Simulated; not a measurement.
# Sn2S4N4C4Co, PBE +U: a self-consistent calculation at fixed positions

Program: an electronic-structure code (development build), plane waves with its own PAW datasets. The cell is a crystal's, with a point defect. It was generated, and needn't be a real material.

## Input

Lengths are in Å, energies in eV and positions fractional. Keys for the starting density, mixing and convergence are left out.

```yaml
crystal:
  lattice:
    - [5.0628, -0.04847, -0.169359]
    - [-0.387172, 5.916477, -0.034228]
    - [-1.671058, -2.06085, 10.494167]
  atoms:
    - { symbol: Sn, position: [0.679465, 0.186168, 0.248855] }
    - { symbol: Sn, position: [0.297611, 0.818186, 0.754062] }
    - { symbol: S, position: [0.242533, 0.870744, 0.095173] }
    - { symbol: S, position: [0.761086, 0.1393, 0.90549] }
    - { symbol: S, position: [0.121801, 0.308786, 0.636723] }
    - { symbol: S, position: [0.872183, 0.713184, 0.372989] }
    - { symbol: "N", position: [0.377319, 0.419766, 0.148913] }
    - { symbol: "N", position: [0.622856, 0.591331, 0.847216] }
    - { symbol: "N", position: [0.425972, 0.236973, 0.402681] }
    - { symbol: "N", position: [0.602764, 0.773357, 0.601039] }
    - { symbol: C, position: [0.318575, 0.60837, 0.132296] }
    - { symbol: C, position: [0.686569, 0.407112, 0.872794] }
    - { symbol: C, position: [0.308947, 0.24616, 0.490425] }
    - { symbol: C, position: [0.682105, 0.731088, 0.489465] }
    - { symbol: Co, position: [0.74219, 0.697996, 0.083085], spin: 3.0 }
kpoints:
  mp_grid: { grid: [4, 3, 2], shift: [0.0, 0.5, 0.5] }
magnetization:
  spin_polarized: true
scf:
  occupations: { method: fermi_dirac }
  lower_state_search: "off"
hamiltonian:
  pseudopotentials: { kind: paw }
  xc: pbe
  hubbard:
    projectors: all-electron-ortho-atomic
    sites: [{ species: Co, l: d, u_eff: 3.75 }]
total_charge: -1
basis:
  ecutwfc: 420
```

## Result

- Free energy: -23307.6124 eV per cell, -1553.8408 eV per atom (its zero depends on the PAW datasets)
- Energy extrapolated to zero smearing: -23307.5089 eV per cell
- Valence electrons: 106
- k-points at the start of the run: 12
- Spin: collinear
- Total spin moment of the cell: about 2.0 μB

Electrons near each atom are the smooth valence density's integral over a sphere (radii in Å: Sn 1.40, S 1.32, N 1.02, C 1.06, Co 1.39). The spheres may overlap, only waves up to 11 Å⁻¹ are summed, and the values aren't ionic charges. The spin moments are the program's own, from other spheres that don't overlap.

| Atom | Electrons | Spin moment, μB |
|---|---|---|
| Sn 1 | 12.07 | 0.00 |
| Sn 2 | 11.95 | -0.01 |
| S 3 | 5.52 | 0.00 |
| S 4 | 5.45 | 0.00 |
| S 5 | 5.16 | 0.00 |
| S 6 | 5.49 | 0.00 |
| N 7 | 5.21 | 0.00 |
| N 8 | 5.20 | 0.00 |
| N 9 | 5.25 | 0.00 |
| N 10 | 4.95 | 0.00 |
| C 11 | 4.63 | -0.01 |
| C 12 | 4.52 | 0.00 |
| C 13 | 4.37 | 0.00 |
| C 14 | 4.21 | 0.00 |
| Co 15 | 16.08 | 1.89 |

Eigenvalues of the Hubbard occupation matrices (spin up; spin down):

- Co 15 3d: 0.96 0.97 0.99 0.99 0.99; 0.03 0.04 0.93 0.94 0.98

Long-wave Fourier components of the smooth valence density, as its integral over the cell times exp(-iG·r), in electrons:

| h k l | d, Å | Re | Im |
|---|---|---|---|
| 0 0 1 | 10.415 | 11.7 | -8.38 |
| 0 1 0 | 5.789 | -4.44 | 14.9 |
| 0 1 -1 | 5.563 | 3.55 | 10.3 |
| 0 0 2 | 5.208 | -6.17 | -12.1 |
| 1 0 0 | 4.947 | -20.4 | 15.3 |
| 1 0 -1 | 4.867 | -17.3 | 9.67 |
| 0 1 1 | 4.673 | -14.6 | 14.4 |
| 0 1 -2 | 4.335 | -22.3 | 2.69 |
| 1 0 1 | 4.154 | 13.5 | 13.9 |
| 1 0 -2 | 4.016 | 9.91 | 7.92 |
| 1 -1 0 | 3.990 | 7.42 | -5.42 |
| 1 -1 -1 | 3.755 | 7.92 | 3.83 |
| 1 -1 1 | 3.697 | -6.12 | -9.57 |
| 1 1 -1 | 3.697 | -11.5 | -11.6 |

This state isn't known to be the ground state.
